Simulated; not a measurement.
# Te4V3, PBE: a self-consistent calculation at fixed positions

Program: an electronic-structure code (development build), plane waves with its own PAW datasets. The cell matches entry 1541342 of the Crystallography Open Database, at 1.001 times its volume per atom.

## Input

Lengths are in Å, energies in eV and positions fractional. Keys for the starting density, mixing and convergence are left out.

```yaml
crystal:
  lattice:
    - [0.0, 3.716065, 0.0]
    - [7.051521, -1.858033, 0.0]
    - [3.036701, 0.0, -5.959868]
  atoms:
    - { symbol: Te, position: [0.107, 0.214, 0.555] }
    - { symbol: Te, position: [0.893, 0.786, 0.445] }
    - { symbol: V, position: [0.0, 0.0, 0.0] }
    - { symbol: Te, position: [0.637, 0.274, 0.031] }
    - { symbol: Te, position: [0.363, 0.726, 0.969] }
    - { symbol: V, position: [0.253, 0.506, 0.7] }
    - { symbol: V, position: [0.747, 0.494, 0.3] }
kpoints:
  mp_grid: { grid: [5, 3, 3], shift: [0.0, 0.0, 0.5] }
magnetization:
  spin_polarized: false
scf:
  occupations: { method: fermi_dirac, width: 0.0178 }
  lower_state_search: "off"
hamiltonian:
  pseudopotentials: { kind: paw }
  xc: pbe
basis:
  ecutwfc: 420
```

## Result

- Free energy: -36658.6206 eV per cell, -5236.9458 eV per atom (its zero depends on the PAW datasets)
- Energy extrapolated to zero smearing: -36658.6157 eV per cell
- Valence electrons: 103
- k-points at the start of the run: 23
- Spin: not polarised

Electrons near each atom are the smooth valence density's integral over a sphere (radii in Å: Te 1.40, V 1.40). The spheres may overlap, only waves up to 11 Å⁻¹ are summed, and the values aren't ionic charges.

| Atom | Electrons |
|---|---|
| Te 1 | 14.25 |
| Te 2 | 14.25 |
| V 3 | 12.15 |
| Te 4 | 14.21 |
| Te 5 | 14.21 |
| V 6 | 12.13 |
| V 7 | 12.13 |

Long-wave Fourier components of the smooth valence density, as its integral over the cell times exp(-iG·r), in electrons:

| h k l | d, Å | Re | Im |
|---|---|---|---|
| 0 1 0 | 6.283 | -9.47 | 0.00 |
| 0 0 1 | 5.960 | 5.39 | 0.00 |
| 0 1 1 | 5.848 | 11.6 | 0.00 |
| 0 1 -1 | 3.587 | 5.09 | 0.00 |
| 1 0 0 | 3.563 | 11.7 | 0.00 |
| 1 -1 0 | 3.563 | 11.7 | 0.00 |
| 0 2 1 | 3.514 | 7.32 | 0.00 |
| 0 1 2 | 3.344 | 4.07 | 0.00 |
| 1 0 1 | 3.248 | 5.28 | 0.00 |
| 1 -1 -1 | 3.248 | 5.27 | 0.00 |
| 0 2 0 | 3.142 | -10.5 | 0.00 |
| 0 0 2 | 2.980 | 26.5 | 0.00 |
| 0 2 2 | 2.924 | -37.6 | 0.00 |
| 1 -1 1 | 2.898 | -38.7 | 0.00 |

This state isn't known to be the ground state.
